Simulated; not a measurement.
# Ir2S2Tl, r2SCAN: a self-consistent calculation at fixed positions

Program: an electronic-structure code (development build), plane waves with its own PAW datasets. The cell is a known structure type with other elements put in, at an estimated volume. It was generated, and needn't be a real material.

## Input

Lengths are in Å, energies in eV and positions fractional. Keys for the starting density, mixing and convergence are left out.

```yaml
crystal:
  lattice:
    - [0.0, 3.84060161, 0.0]
    - [3.84060161, 0.0, 0.0]
    - [1.9203013, 1.9203013, -6.4668365]
  atoms:
    - { symbol: Ir, position: [0.75, 0.25, 0.5] }
    - { symbol: Ir, position: [0.25, 0.75, 0.5] }
    - { symbol: S, position: [0.36, 0.36, 0.28] }
    - { symbol: S, position: [0.64, 0.64, 0.72] }
    - { symbol: Tl, position: [0.0, 0.0, 0.0] }
kpoints:
  mp_grid: { grid: [5, 5, 3], shift: [0.0, 0.0, 0.0] }
magnetization:
  spin_polarized: false
scf:
  occupations: { method: fermi_dirac }
  lower_state_search: "off"
hamiltonian:
  pseudopotentials: { kind: paw }
  xc: r2scan
basis:
  ecutwfc: 500
```

## Result

- Free energy: -37167.3529 eV per cell, -7433.4706 eV per atom (its zero depends on the PAW datasets)
- Energy extrapolated to zero smearing: -37167.2968 eV per cell
- Valence electrons: 59
- k-points at the start of the run: 24
- Spin: not polarised

Electrons near each atom are the smooth valence density's integral over a sphere (radii in Å: Ir 1.40, S 1.32, Tl 1.40). The spheres may overlap, only waves up to 11 Å⁻¹ are summed, and the values aren't ionic charges.

| Atom | Electrons |
|---|---|
| Ir 1 | 16.27 |
| Ir 2 | 16.27 |
| S 3 | 5.61 |
| S 4 | 5.61 |
| Tl 5 | 11.18 |

Long-wave Fourier components of the smooth valence density, as its integral over the cell times exp(-iG·r), in electrons:

| h k l | d, Å | Re | Im |
|---|---|---|---|
| 0 0 1 | 6.467 | -20.8 | 0.00 |
| 0 1 0 | 3.682 | 3.96 | 0.00 |
| 1 0 0 | 3.682 | 3.96 | 0.00 |
| 0 1 1 | 3.682 | 3.96 | 0.00 |
| 1 0 1 | 3.682 | 3.96 | 0.00 |
| 0 0 2 | 3.233 | 23.4 | 0.00 |
| 0 1 2 | 2.868 | 10.6 | 0.00 |
| 0 1 -1 | 2.868 | 10.6 | 0.00 |
| 1 0 2 | 2.868 | 10.6 | 0.00 |
| 1 0 -1 | 2.868 | 10.6 | 0.00 |
| 1 1 1 | 2.716 | -7.52 | 0.00 |
| 1 -1 0 | 2.716 | -7.51 | 0.00 |
| 1 1 0 | 2.504 | 21.2 | 0.00 |
| 1 1 2 | 2.504 | 21.2 | 0.00 |

This state isn't known to be the ground state.
